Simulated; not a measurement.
# TlAlF4, PBEsol: a self-consistent calculation at fixed positions

Program: an electronic-structure code (development build), plane waves with its own PAW datasets. The cell is a known structure type with other elements put in, at an estimated volume, with no exact symmetry. It was generated, and needn't be a real material.

## Input

Lengths are in Å, energies in eV and positions fractional. Keys for the starting density, mixing and convergence are left out.

```yaml
crystal:
  lattice:
    - [3.48258481, -0.00437849, 0.00706418]
    - [-0.00437849, 3.49894192, 0.01834088]
    - [0.01246556, 0.03236325, 6.19654261]
  atoms:
    - { symbol: Tl, position: [0.004961, 0.939999, 0.941064] }
    - { symbol: Al, position: [0.54587, 0.504986, 0.52124] }
    - { symbol: F, position: [0.475004, 0.034408, 0.52198] }
    - { symbol: F, position: [0.955064, 0.513568, 0.511376] }
    - { symbol: F, position: [0.461597, 0.499825, 0.201227] }
    - { symbol: F, position: [0.448691, 0.499129, 0.772182] }
kpoints:
  mp_grid: { grid: [5, 5, 3], shift: [0.5, 0.0, 0.5] }
magnetization:
  spin_polarized: false
scf:
  occupations: { method: fermi_dirac }
  lower_state_search: "off"
hamiltonian:
  pseudopotentials: { kind: paw }
  xc: pbesol
basis:
  ecutwfc: 420
```

## Result

- Free energy: -15025.6031 eV per cell, -2504.2672 eV per atom (its zero depends on the PAW datasets)
- Energy extrapolated to zero smearing: -15025.6031 eV per cell
- Valence electrons: 44
- k-points at the start of the run: 38
- Spin: not polarised

Electrons near each atom are the smooth valence density's integral over a sphere (radii in Å: Tl 1.40, Al 1.40, F 0.96). The spheres may overlap, only waves up to 11 Å⁻¹ are summed, and the values aren't ionic charges.

| Atom | Electrons |
|---|---|
| Tl 1 | 11.17 |
| Al 2 | 7.42 |
| F 3 | 6.86 |
| F 4 | 6.93 |
| F 5 | 6.68 |
| F 6 | 6.85 |

Long-wave Fourier components of the smooth valence density, as its integral over the cell times exp(-iG·r), in electrons:

| h k l | d, Å | Re | Im |
|---|---|---|---|
| 0 0 1 | 6.196 | -1.96 | 5.75 |
| 0 1 0 | 3.499 | -5.21 | 2.10 |
| 1 0 0 | 3.483 | -4.21 | -2.50 |
| 0 0 2 | 3.098 | 6.64 | 0.64 |
| 0 1 1 | 3.060 | 3.52 | 5.59 |
| 1 0 1 | 3.041 | 5.23 | 0.36 |
| 0 1 -1 | 3.033 | 5.03 | 0.63 |
| 1 0 -1 | 3.031 | 4.17 | -3.72 |
| 1 -1 0 | 2.471 | 5.41 | -3.14 |
| 1 1 0 | 2.465 | 4.92 | 3.80 |
| 0 1 2 | 2.332 | 9.97 | 4.85 |
| 1 0 2 | 2.319 | 11.4 | 8.34 |
| 1 0 -2 | 2.310 | 11.7 | -2.50 |
| 0 1 -2 | 2.308 | 12.8 | -3.24 |

This state isn't known to be the ground state.
